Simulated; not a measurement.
# Re, a composed functional: a self-consistent calculation at fixed positions

Program: an electronic-structure code (development build), plane waves with its own PAW datasets. The cell is a known structure type with other elements put in, then strained and with its atoms displaced. It was generated, and needn't be a real material.

## Input

Lengths are in Å, energies in eV and positions fractional. Keys for the starting density, mixing and convergence are left out.

```yaml
crystal:
  lattice:
    - [-1.51494, 1.456894, 1.519384]
    - [1.502558, -1.493951, 1.54406]
    - [1.544028, 1.523039, -1.556441]
  atoms:
    - { symbol: Re, position: [0.97973, 7.0e-05, 0.990531] }
kpoints:
  mp_grid: { grid: [8, 8, 8], shift: [0.0, 0.0, 0.0] }
magnetization:
  spin_polarized: false
scf:
  occupations: { method: fermi_dirac, width: 0.0831 }
  lower_state_search: "off"
hamiltonian:
  pseudopotentials: { kind: paw }
  xc: { exchange: rpw86, correlation: pbe }
basis:
  ecutwfc: 420
```

## Result

- Free energy: -10941.9784 eV per cell, -10941.9784 eV per atom (its zero depends on the PAW datasets)
- Energy extrapolated to zero smearing: -10941.9663 eV per cell
- Valence electrons: 15
- k-points at the start of the run: 260
- Spin: not polarised

Electrons near each atom are the smooth valence density's integral over a sphere (radii in Å: Re 1.40). The spheres may overlap, only waves up to 11 Å⁻¹ are summed, and the values aren't ionic charges.

| Atom | Electrons |
|---|---|
| Re 1 | 14.18 |

Long-wave Fourier components of the smooth valence density, as its integral over the cell times exp(-iG·r), in electrons:

| h k l | d, Å | Re | Im |
|---|---|---|---|
| 1 0 -1 | 2.168 | 5.22 | 0.35 |
| 0 1 -1 | 2.162 | 5.19 | -0.31 |
| 0 1 0 | 2.151 | 5.16 | 0.00 |
| 0 0 1 | 2.150 | 5.14 | 0.31 |
| 1 0 0 | 2.110 | 4.93 | 0.63 |
| 1 -1 0 | 2.110 | 4.93 | 0.63 |
| 1 1 -1 | 1.531 | 2.35 | 0.16 |
| 1 -1 -1 | 1.523 | 2.32 | 0.16 |
| 1 -1 1 | 1.489 | 2.13 | 0.40 |
| 1 1 -2 | 1.261 | 1.24 | 0.01 |
| 1 0 -2 | 1.257 | 1.21 | 0.01 |
| 0 2 -1 | 1.246 | 1.18 | -0.07 |
| 0 1 -2 | 1.246 | 1.15 | -0.14 |
| 0 1 1 | 1.240 | 1.16 | 0.07 |

This state isn't known to be the ground state.
